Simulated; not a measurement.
# Ti3O3, r2SCAN with spin-orbit coupling: a self-consistent calculation at fixed positions

Program: an electronic-structure code (development build), plane waves with its own PAW datasets. The cell is a known structure type with other elements put in, at an estimated volume. It was generated, and needn't be a real material.

## Input

Lengths are in Å, energies in eV and positions fractional. Keys for the starting density, mixing and convergence are left out.

```yaml
crystal:
  lattice:
    - [4.10285, 0.0, 0.0]
    - [0.0, 4.10285, 0.0]
    - [0.0, 0.0, 4.10285]
  atoms:
    - { symbol: Ti, position: [0.5, 0.5, 0.0], spin: 1, spin_axis: [0.22444, 0.82825, -0.51344] }
    - { symbol: Ti, position: [0.0, 0.5, 0.5], spin: 1, spin_axis: [0.22444, 0.82825, -0.51344] }
    - { symbol: Ti, position: [0.5, 0.0, 0.5], spin: 1, spin_axis: [0.22444, 0.82825, -0.51344] }
    - { symbol: O, position: [0.5, 0.0, 0.0] }
    - { symbol: O, position: [0.0, 0.5, 0.0] }
    - { symbol: O, position: [0.0, 0.0, 0.5] }
kpoints:
  mp_grid: { grid: [5, 5, 5], shift: [0.5, 0.5, 0.5] }
magnetization:
  noncollinear: true
  spin_orbit: true
scf:
  occupations: { method: methfessel_paxton, width: 0.1057 }
hamiltonian:
  pseudopotentials: { kind: paw_fr }
  xc: r2scan
basis:
  ecutwfc: 500
```

## Result

- Free energy: -9224.6090 eV per cell, -1537.4348 eV per atom (its zero depends on the PAW datasets)
- Energy extrapolated to zero smearing: -9224.6100 eV per cell
- Valence electrons: 54
- k-points at the start of the run: 63
- Spin: spinor wavefunctions
- Total spin moment of the cell: about (0.4, 1.5, -0.9) μB

Electrons near each atom are the smooth valence density's integral over a sphere (radii in Å: Ti 1.40, O 0.95). The spheres may overlap, only waves up to 11 Å⁻¹ are summed, and the values aren't ionic charges. The spin moments are the program's own, under a smooth weight round each atom that overlaps its neighbours', so an atom can show some of a neighbour's spin and they needn't add up to the total.

| Atom | Electrons | Spin moment (x, y, z), μB |
|---|---|---|
| Ti 1 | 11.35 | 0.10, 0.37, -0.23 |
| Ti 2 | 11.35 | 0.10, 0.37, -0.23 |
| Ti 3 | 11.35 | 0.10, 0.37, -0.23 |
| O 4 | 5.79 | 0.02, 0.07, -0.04 |
| O 5 | 5.79 | 0.02, 0.07, -0.04 |
| O 6 | 5.79 | 0.02, 0.07, -0.04 |

Long-wave Fourier components of the smooth valence density, as its integral over the cell times exp(-iG·r), in electrons:

| h k l | d, Å | Re | Im |
|---|---|---|---|
| 0 0 1 | 4.103 | -3.79 | 0.00 |
| 0 1 0 | 4.103 | -3.79 | 0.00 |
| 1 0 0 | 4.103 | -3.79 | 0.00 |
| 0 1 1 | 2.901 | -11.2 | 0.00 |
| 0 1 -1 | 2.901 | -11.2 | 0.00 |
| 1 0 1 | 2.901 | -11.2 | 0.00 |
| 1 0 -1 | 2.901 | -11.2 | 0.00 |
| 1 1 0 | 2.901 | -11.2 | 0.00 |
| 1 -1 0 | 2.901 | -11.2 | 0.00 |
| 1 1 1 | 2.369 | 6.37 | 0.00 |
| 1 1 -1 | 2.369 | 6.37 | 0.00 |
| 1 -1 1 | 2.369 | 6.37 | 0.00 |
| 1 -1 -1 | 2.369 | 6.37 | 0.00 |
| 0 0 2 | 2.051 | 24.5 | 0.00 |

This state isn't known to be the ground state.
